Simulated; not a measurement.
# CuZn11Se12, PBE: a self-consistent calculation at fixed positions

Program: an electronic-structure code (development build), plane waves with its own PAW datasets. The cell is a crystal's, with a point defect. It was generated, and needn't be a real material.

## Input

Lengths are in Å, energies in eV and positions fractional. Keys for the starting density, mixing and convergence are left out.

```yaml
crystal:
  lattice:
    - [0.0, 5.61628673, 5.61628673]
    - [5.61628673, 0.0, 5.61628673]
    - [8.42443009, 8.42443009, 0.0]
  atoms:
    - { symbol: Cu, position: [0.0, 0.0, 0.0], spin: 2.0 }
    - { symbol: Zn, position: [0.0, 0.0, 0.333333333] }
    - { symbol: Zn, position: [0.0, 0.0, 0.666666667] }
    - { symbol: Zn, position: [0.0, 0.5, 0.0] }
    - { symbol: Zn, position: [0.0, 0.5, 0.333333333] }
    - { symbol: Zn, position: [0.0, 0.5, 0.666666667] }
    - { symbol: Zn, position: [0.5, 0.0, 0.0] }
    - { symbol: Zn, position: [0.5, 0.0, 0.333333333] }
    - { symbol: Zn, position: [0.5, 0.0, 0.666666667] }
    - { symbol: Zn, position: [0.5, 0.5, 0.0] }
    - { symbol: Zn, position: [0.5, 0.5, 0.333333333] }
    - { symbol: Zn, position: [0.5, 0.5, 0.666666667] }
    - { symbol: Se, position: [0.130304291, 0.130304291, 0.086869527] }
    - { symbol: Se, position: [0.125, 0.125, 0.416666667] }
    - { symbol: Se, position: [0.130304291, 0.130304291, 0.739391418] }
    - { symbol: Se, position: [0.130304291, 0.609087127, 0.086869527] }
    - { symbol: Se, position: [0.125, 0.625, 0.416666667] }
    - { symbol: Se, position: [0.125, 0.625, 0.75] }
    - { symbol: Se, position: [0.609087127, 0.130304291, 0.086869527] }
    - { symbol: Se, position: [0.625, 0.125, 0.416666667] }
    - { symbol: Se, position: [0.625, 0.125, 0.75] }
    - { symbol: Se, position: [0.625, 0.625, 0.083333333] }
    - { symbol: Se, position: [0.625, 0.625, 0.416666667] }
    - { symbol: Se, position: [0.625, 0.625, 0.75] }
kpoints:
  mp_grid: { grid: [3, 3, 2], shift: [0.0, 0.0, 0.0] }
magnetization:
  spin_polarized: true
scf:
  occupations: { method: fermi_dirac, width: 0.0495 }
hamiltonian:
  pseudopotentials: { kind: paw }
  xc: pbe
basis:
  ecutwfc: 420
total_charge: 1
```

## Result

- Free energy: -108785.5263 eV per cell, -4532.7303 eV per atom (its zero depends on the PAW datasets)
- Energy extrapolated to zero smearing: -108785.4861 eV per cell
- Valence electrons: 342
- k-points at the start of the run: 8
- Spin: collinear, with every site's spin moment under 0.01 μB

Electrons near each atom are the smooth valence density's integral over a sphere (radii in Å: Cu 1.40, Zn 1.40, Se 1.40). The spheres may overlap, only waves up to 11 Å⁻¹ are summed, and the values aren't ionic charges.

| Atom | Electrons |
|---|---|
| Cu 1 | 18.27 |
| Zn 2 | 11.37 |
| Zn 3 | 11.37 |
| Zn 4 | 11.38 |
| Zn 5 | 11.36 |
| Zn 6 | 11.37 |
| Zn 7 | 11.38 |
| Zn 8 | 11.36 |
| Zn 9 | 11.37 |
| Zn 10 | 11.39 |
| Zn 11 | 11.34 |
| Zn 12 | 11.34 |
| Se 13 | 15.11 |
| Se 14 | 15.14 |
| Se 15 | 15.12 |
| Se 16 | 15.11 |
| Se 17 | 15.14 |
| Se 18 | 15.14 |
| Se 19 | 15.11 |
| Se 20 | 15.14 |
| Se 21 | 15.14 |
| Se 22 | 15.14 |
| Se 23 | 15.14 |
| Se 24 | 15.14 |

Long-wave Fourier components of the smooth valence density, as its integral over the cell times exp(-iG·r), in electrons:

| h k l | d, Å | Re | Im |
|---|---|---|---|
| 0 0 1 | 9.728 | 5.39 | -0.90 |
| 1 1 1 | 6.878 | 4.64 | 1.33 |
| 0 1 0 | 6.485 | 4.83 | -2.08 |
| 1 0 0 | 6.485 | 4.83 | -2.08 |
| 0 1 1 | 6.485 | 3.87 | -0.37 |
| 1 0 1 | 6.485 | 3.87 | -0.37 |
| 1 1 0 | 5.616 | 3.04 | -0.01 |
| 1 1 2 | 5.616 | 4.83 | 1.90 |
| 0 0 2 | 4.864 | 5.21 | -2.63 |
| 0 1 -1 | 4.719 | 5.39 | -0.90 |
| 1 0 -1 | 4.719 | 5.39 | -0.90 |
| 0 1 2 | 4.719 | 3.07 | -0.20 |
| 1 0 2 | 4.719 | 3.07 | -0.20 |
| 1 -1 0 | 3.971 | 6.79 | 0.00 |

This state isn't known to be the ground state.
